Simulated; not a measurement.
# Rh2O4, r2SCAN with spin-orbit coupling: a self-consistent calculation at fixed positions

Program: an electronic-structure code (development build), plane waves with its own PAW datasets. The cell is a known structure type with other elements put in, at an estimated volume. It was generated, and needn't be a real material.

## Input

Lengths are in Å, energies in eV and positions fractional. Keys for the starting density, mixing and convergence are left out.

```yaml
crystal:
  lattice:
    - [4.521034, 0.0, 0.0]
    - [0.0, 4.521034, 0.0]
    - [0.0, 0.0, 2.998271]
  atoms:
    - { symbol: Rh, position: [0.0, 0.0, 0.0], spin: 1, spin_axis: [0.0, 0.0, 1.0] }
    - { symbol: Rh, position: [0.5, 0.5, 0.5], spin: 1, spin_axis: [0.0, 0.0, 1.0] }
    - { symbol: O, position: [0.30356, 0.30356, 0.0] }
    - { symbol: O, position: [0.19644, 0.80356, 0.5] }
    - { symbol: O, position: [0.69644, 0.69644, 0.0] }
    - { symbol: O, position: [0.80356, 0.19644, 0.5] }
kpoints:
  mp_grid: { grid: [4, 4, 6], shift: [0.0, 0.0, 0.0] }
magnetization:
  noncollinear: true
  spin_orbit: true
scf:
  occupations: { method: gaussian, width: 0.1953 }
hamiltonian:
  pseudopotentials: { kind: paw_fr }
  xc: r2scan
total_charge: -2
basis:
  ecutwfc: 500
```

## Result

- Free energy: -15059.6270 eV per cell, -2509.9378 eV per atom (its zero depends on the PAW datasets)
- Energy extrapolated to zero smearing: -15059.6253 eV per cell
- Valence electrons: 60
- k-points at the start of the run: 24
- Spin: spinor wavefunctions, with every site's spin moment under 0.01 μB

Electrons near each atom are the smooth valence density's integral over a sphere (radii in Å: Rh 1.40, O 0.95). The spheres may overlap, only waves up to 11 Å⁻¹ are summed, and the values aren't ionic charges.

| Atom | Electrons |
|---|---|
| Rh 1 | 17.55 |
| Rh 2 | 17.55 |
| O 3 | 5.93 |
| O 4 | 5.93 |
| O 5 | 5.93 |
| O 6 | 5.93 |

Long-wave Fourier components of the smooth valence density, as its integral over the cell times exp(-iG·r), in electrons:

| h k l | d, Å | Re | Im |
|---|---|---|---|
| 1 1 0 | 3.197 | 24.2 | 0.00 |
| 1 -1 0 | 3.197 | 24.2 | 0.00 |
| 0 1 1 | 2.499 | 12.8 | 0.00 |
| 0 1 -1 | 2.499 | 12.8 | 0.00 |
| 1 0 1 | 2.499 | 12.8 | 0.00 |
| 1 0 -1 | 2.499 | 12.8 | 0.00 |
| 0 2 0 | 2.260 | 4.97 | 0.00 |
| 2 0 0 | 2.260 | 4.97 | 0.00 |
| 1 1 1 | 2.187 | -12.2 | 0.00 |
| 1 1 -1 | 2.187 | -12.2 | 0.00 |
| 1 -1 1 | 2.187 | 12.2 | 0.00 |
| 1 -1 -1 | 2.187 | 12.2 | 0.00 |
| 1 2 0 | 2.022 | 7.33 | 0.00 |
| 1 -2 0 | 2.022 | -7.33 | 0.00 |

This state isn't known to be the ground state.
